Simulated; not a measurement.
# Sc2NaBrCl6, PBE: a self-consistent calculation at fixed positions

Program: an electronic-structure code (development build), plane waves with its own PAW datasets. The cell is a known structure type with other elements put in, at an estimated volume. It was generated, and needn't be a real material.

## Input

Lengths are in Å, energies in eV and positions fractional. Keys for the starting density, mixing and convergence are left out.

```yaml
crystal:
  lattice:
    - [0.0, 4.994958, 4.994958]
    - [4.994958, 0.0, 4.994958]
    - [4.994958, 4.994958, 0.0]
  atoms:
    - { symbol: Sc, position: [0.25, 0.25, 0.25] }
    - { symbol: Sc, position: [0.75, 0.75, 0.75] }
    - { symbol: Na, position: [0.5, 0.5, 0.5] }
    - { symbol: Br, position: [0.0, 0.0, 0.0] }
    - { symbol: Cl, position: [0.23135, 0.76865, 0.76865] }
    - { symbol: Cl, position: [0.76865, 0.23135, 0.76865] }
    - { symbol: Cl, position: [0.76865, 0.23135, 0.23135] }
    - { symbol: Cl, position: [0.23135, 0.76865, 0.23135] }
    - { symbol: Cl, position: [0.76865, 0.76865, 0.23135] }
    - { symbol: Cl, position: [0.23135, 0.23135, 0.76865] }
kpoints:
  mp_grid: { grid: [3, 3, 3], shift: [0.0, 0.0, 0.0] }
magnetization:
  spin_polarized: false
scf:
  occupations: { method: gaussian, width: 0.075 }
  lower_state_search: "off"
hamiltonian:
  pseudopotentials: { kind: paw }
  xc: pbe
basis:
  ecutwfc: 420
```

## Result

- Free energy: -15016.1623 eV per cell, -1501.6162 eV per atom (its zero depends on the PAW datasets)
- Energy extrapolated to zero smearing: -15016.1297 eV per cell
- Valence electrons: 80
- k-points at the start of the run: 4
- Spin: not polarised

Electrons near each atom are the smooth valence density's integral over a sphere (radii in Å: Sc 1.40, Na 1.40, Br 1.40, Cl 1.28). The spheres may overlap, only waves up to 11 Å⁻¹ are summed, and the values aren't ionic charges.

| Atom | Electrons |
|---|---|
| Sc 1 | 9.15 |
| Sc 2 | 9.15 |
| Na 3 | 8.43 |
| Br 4 | 6.65 |
| Cl 5 | 6.26 |
| Cl 6 | 6.26 |
| Cl 7 | 6.26 |
| Cl 8 | 6.26 |
| Cl 9 | 6.26 |
| Cl 10 | 6.26 |

Long-wave Fourier components of the smooth valence density, as its integral over the cell times exp(-iG·r), in electrons:

| h k l | d, Å | Re | Im |
|---|---|---|---|
| 0 0 1 | 5.768 | 1.32 | 0.00 |
| 0 1 0 | 5.768 | 1.32 | 0.00 |
| 1 0 0 | 5.768 | 1.32 | 0.00 |
| 1 1 1 | 5.768 | 1.32 | 0.00 |
| 0 1 1 | 4.995 | 7.21 | 0.00 |
| 1 0 1 | 4.995 | 7.21 | 0.00 |
| 1 1 0 | 4.995 | 7.21 | 0.00 |
| 1 2 1 | 3.532 | 16.5 | 0.00 |
| 2 1 1 | 3.532 | 16.5 | 0.00 |
| 0 1 -1 | 3.532 | 16.5 | 0.00 |
| 1 0 -1 | 3.532 | 16.5 | 0.00 |
| 1 1 2 | 3.532 | 16.5 | 0.00 |
| 1 -1 0 | 3.532 | 16.5 | 0.00 |
| 0 1 2 | 3.012 | -4.70 | 0.00 |

This state isn't known to be the ground state.
